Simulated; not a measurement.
# Cl7Sn4, r2SCAN: a self-consistent calculation at fixed positions

Program: an electronic-structure code (development build), plane waves with its own PAW datasets. The cell is a crystal's, with a point defect. It was generated, and needn't be a real material.

## Input

Lengths are in Å, energies in eV and positions fractional. Keys for the starting density, mixing and convergence are left out.

```yaml
crystal:
  lattice:
    - [7.810232, -0.165495, 0.268668]
    - [-0.195524, 9.222036, -0.087993]
    - [0.152727, -0.042338, 4.625414]
  atoms:
    - { symbol: Cl, position: [0.028605, 0.846507, 0.259057] }
    - { symbol: Cl, position: [0.982409, 0.157812, 0.758542] }
    - { symbol: Cl, position: [0.522922, 0.648891, 0.284716] }
    - { symbol: Cl, position: [0.460339, 0.357678, 0.796163] }
    - { symbol: Cl, position: [0.63754, 0.096593, 0.25646] }
    - { symbol: Cl, position: [0.120268, 0.397481, 0.201526] }
    - { symbol: Cl, position: [0.884038, 0.582779, 0.75214] }
    - { symbol: Sn, position: [0.273997, 0.096438, 0.298071] }
    - { symbol: Sn, position: [0.792278, 0.942812, 0.752321] }
    - { symbol: Sn, position: [0.706524, 0.403369, 0.238166] }
    - { symbol: Sn, position: [0.229956, 0.598255, 0.711121] }
kpoints:
  mp_grid: { grid: [3, 2, 4], shift: [0.0, 0.5, 0.5] }
magnetization:
  spin_polarized: false
scf:
  occupations: { method: fermi_dirac }
  lower_state_search: "off"
hamiltonian:
  pseudopotentials: { kind: paw }
  xc: r2scan
total_charge: -2
basis:
  ecutwfc: 500
```

## Result

- Free energy: -31736.4529 eV per cell, -2885.1321 eV per atom (its zero depends on the PAW datasets)
- Energy extrapolated to zero smearing: -31736.3582 eV per cell
- Valence electrons: 107
- k-points at the start of the run: 12
- Spin: not polarised

Electrons near each atom are the smooth valence density's integral over a sphere (radii in Å: Cl 1.28, Sn 1.40). The spheres may overlap, only waves up to 11 Å⁻¹ are summed, and the values aren't ionic charges.

| Atom | Electrons |
|---|---|
| Cl 1 | 6.19 |
| Cl 2 | 6.28 |
| Cl 3 | 6.22 |
| Cl 4 | 6.21 |
| Cl 5 | 6.25 |
| Cl 6 | 6.22 |
| Cl 7 | 6.24 |
| Sn 8 | 12.00 |
| Sn 9 | 12.07 |
| Sn 10 | 11.95 |
| Sn 11 | 11.97 |

Long-wave Fourier components of the smooth valence density, as its integral over the cell times exp(-iG·r), in electrons:

| h k l | d, Å | Re | Im |
|---|---|---|---|
| 0 1 0 | 9.215 | -4.58 | -7.00 |
| 1 0 0 | 7.792 | 4.94 | 2.79 |
| 1 -1 0 | 6.075 | 5.70 | -1.32 |
| 1 1 0 | 5.832 | 6.14 | 10.9 |
| 0 0 1 | 4.617 | -2.96 | -4.76 |
| 0 2 0 | 4.607 | 18.3 | -7.17 |
| 0 1 -1 | 4.155 | 10.2 | -0.39 |
| 0 1 1 | 4.101 | -15.3 | -6.00 |
| 1 0 1 | 4.094 | -1.24 | 16.1 |
| 1 -2 0 | 4.040 | 22.7 | 3.07 |
| 2 0 0 | 3.896 | -17.9 | -3.89 |
| 1 2 0 | 3.896 | -19.5 | 8.41 |
| 1 0 -1 | 3.861 | 2.94 | -6.56 |
| 1 -1 1 | 3.793 | -23.7 | 3.12 |

This state isn't known to be the ground state.
